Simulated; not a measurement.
# SnMnF6, a composed functional: a self-consistent calculation at fixed positions

Program: an electronic-structure code (development build), plane waves with its own PAW datasets. The cell is strained, with displaced atoms. It was generated, and needn't be a real material.

## Input

Lengths are in Å, energies in eV and positions fractional. Keys for the starting density, mixing and convergence are left out.

```yaml
crystal:
  lattice:
    - [2.701551, 4.678144, 0.064441]
    - [-2.77754, 4.722017, -0.031557]
    - [0.108941, -3.116851, 4.740672]
  atoms:
    - { symbol: Sn, position: [0.995334, 0.002946, 0.993735] }
    - { symbol: Mn, position: [0.507151, 0.50054, 0.516091] }
    - { symbol: F, position: [0.407386, 0.827165, 0.245216] }
    - { symbol: F, position: [0.029292, 0.420109, 0.235147] }
    - { symbol: F, position: [0.809755, 0.012305, 0.244443] }
    - { symbol: F, position: [0.596418, 0.199893, 0.761361] }
    - { symbol: F, position: [0.987553, 0.581075, 0.741045] }
    - { symbol: F, position: [0.197262, 0.969131, 0.745768] }
kpoints:
  mp_grid: { grid: [2, 2, 2], shift: [0, 0, 0] }
magnetization:
  spin_polarized: false
scf:
  occupations: { method: fermi_dirac, width: 0.0121 }
hamiltonian:
  pseudopotentials: { kind: paw }
  xc:
    exchange: hjs_pbesol
    correlation: pbesol
    exx: { coeff: 0.265, omega: 0.243 }
basis:
  ecutwfc: 420
```

## Result

The hybrid ran on the mesh above. Its free energy and density were then corrected to a 4×4×4 mesh, by adding the change that a PBEsol run showed between the two meshes.

- Free energy: -14664.7133 eV per cell, -1833.0892 eV per atom (its zero depends on the PAW datasets)
- Valence electrons: 71
- k-points at the start of the run: 8
- Spin: not polarised

Electrons near each atom are the smooth valence density's integral over a sphere (radii in Å: Sn 1.40, Mn 1.40, F 0.96). The spheres may overlap, only waves up to 11 Å⁻¹ are summed, and the values aren't ionic charges.

| Atom | Electrons |
|---|---|
| Sn 1 | 12.41 |
| Mn 2 | 13.31 |
| F 3 | 6.69 |
| F 4 | 6.69 |
| F 5 | 6.69 |
| F 6 | 6.71 |
| F 7 | 6.69 |
| F 8 | 6.70 |

Long-wave Fourier components of the smooth valence density, as its integral over the cell times exp(-iG·r), in electrons:

| h k l | d, Å | Re | Im |
|---|---|---|---|
| 0 0 1 | 4.749 | -0.80 | 1.62 |
| 1 0 0 | 4.508 | 4.64 | 0.17 |
| 0 1 0 | 4.483 | 4.55 | 0.23 |
| 1 1 -1 | 4.453 | 3.91 | -2.55 |
| 0 1 -1 | 4.011 | 17.5 | 0.91 |
| 1 1 0 | 3.936 | 17.7 | 0.15 |
| 1 0 -1 | 3.862 | 17.5 | 0.97 |
| 1 0 1 | 2.886 | 20.0 | -0.66 |
| 1 1 -2 | 2.829 | 21.1 | -0.85 |
| 0 1 1 | 2.817 | 20.6 | -2.44 |
| 1 2 -1 | 2.739 | 3.48 | 0.26 |
| 1 -1 0 | 2.738 | 2.25 | -0.47 |
| 2 1 -1 | 2.700 | 3.87 | 0.48 |
| 0 1 -2 | 2.475 | -7.95 | -3.55 |

This state isn't known to be the ground state.
